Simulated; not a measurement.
# Y3Zr3Al3, a composed functional: a self-consistent calculation at fixed positions

Program: an electronic-structure code (development build), plane waves with its own PAW datasets. The cell is a known structure type with other elements put in, at an estimated volume. It was generated, and needn't be a real material.

## Input

Lengths are in Å, energies in eV and positions fractional. Keys for the starting density, mixing and convergence are left out.

```yaml
crystal:
  lattice:
    - [3.795343, 6.573726, 0.0]
    - [-3.795343, 6.573726, 0.0]
    - [0.0, 0.0, 4.10002]
  atoms:
    - { symbol: "Y", position: [0.595, 0.405, 0.5] }
    - { symbol: "Y", position: [0.405, 0.0, 0.5] }
    - { symbol: "Y", position: [0.0, 0.595, 0.5] }
    - { symbol: Zr, position: [0.3333, 0.3334, 0.0] }
    - { symbol: Zr, position: [0.6667, 0.6666, 0.0] }
    - { symbol: Zr, position: [0.0, 0.0, 0.5] }
    - { symbol: Al, position: [0.25, 0.75, 0.0] }
    - { symbol: Al, position: [0.75, 0.0, 0.0] }
    - { symbol: Al, position: [0.0, 0.25, 0.0] }
kpoints:
  mp_grid: { grid: [2, 2, 3], shift: [0, 0, 0] }
magnetization:
  spin_polarized: false
scf:
  occupations: { method: fermi_dirac }
hamiltonian:
  pseudopotentials: { kind: paw }
  xc: { preset: r2scan0, exx: 0.224 }
basis:
  ecutwfc: 500
```

## Result

The hybrid ran on the mesh above. Its free energy and density were then corrected to a 3×3×5 mesh, by adding the change that an r2SCAN run showed between the two meshes.

- Free energy: -25780.1178 eV per cell, -2864.4575 eV per atom (its zero depends on the PAW datasets)
- Valence electrons: 78
- k-points at the start of the run: 6
- Spin: not polarised

Electrons near each atom are the smooth valence density's integral over a sphere (radii in Å: Y 1.40, Zr 1.40, Al 1.40). The spheres may overlap, only waves up to 11 Å⁻¹ are summed, and the values aren't ionic charges.

| Atom | Electrons |
|---|---|
| Y 1 | 8.93 |
| Y 2 | 8.93 |
| Y 3 | 8.93 |
| Zr 4 | 10.09 |
| Zr 5 | 10.09 |
| Zr 6 | 10.17 |
| Al 7 | 2.15 |
| Al 8 | 2.15 |
| Al 9 | 2.15 |

Long-wave Fourier components of the smooth valence density, as its integral over the cell times exp(-iG·r), in electrons:

| h k l | d, Å | Re | Im |
|---|---|---|---|
| 0 1 0 | 6.574 | -3.82 | 0.00 |
| 1 1 0 | 6.574 | -3.80 | -0.01 |
| 1 0 0 | 6.574 | -3.80 | -0.01 |
| 0 0 1 | 4.100 | -9.29 | 0.00 |
| 1 2 0 | 3.795 | 12.7 | -11.3 |
| 1 -1 0 | 3.795 | 12.7 | -11.3 |
| 2 1 0 | 3.795 | 12.7 | 11.3 |
| 0 1 1 | 3.479 | -8.78 | 0.00 |
| 0 1 -1 | 3.479 | -8.78 | 0.00 |
| 1 0 1 | 3.479 | -8.78 | 0.00 |
| 1 0 -1 | 3.479 | -8.78 | 0.00 |
| 1 1 1 | 3.479 | -8.78 | 0.00 |
| 1 1 -1 | 3.479 | -8.78 | 0.00 |
| 0 2 0 | 3.287 | 9.22 | 0.00 |

This state isn't known to be the ground state.
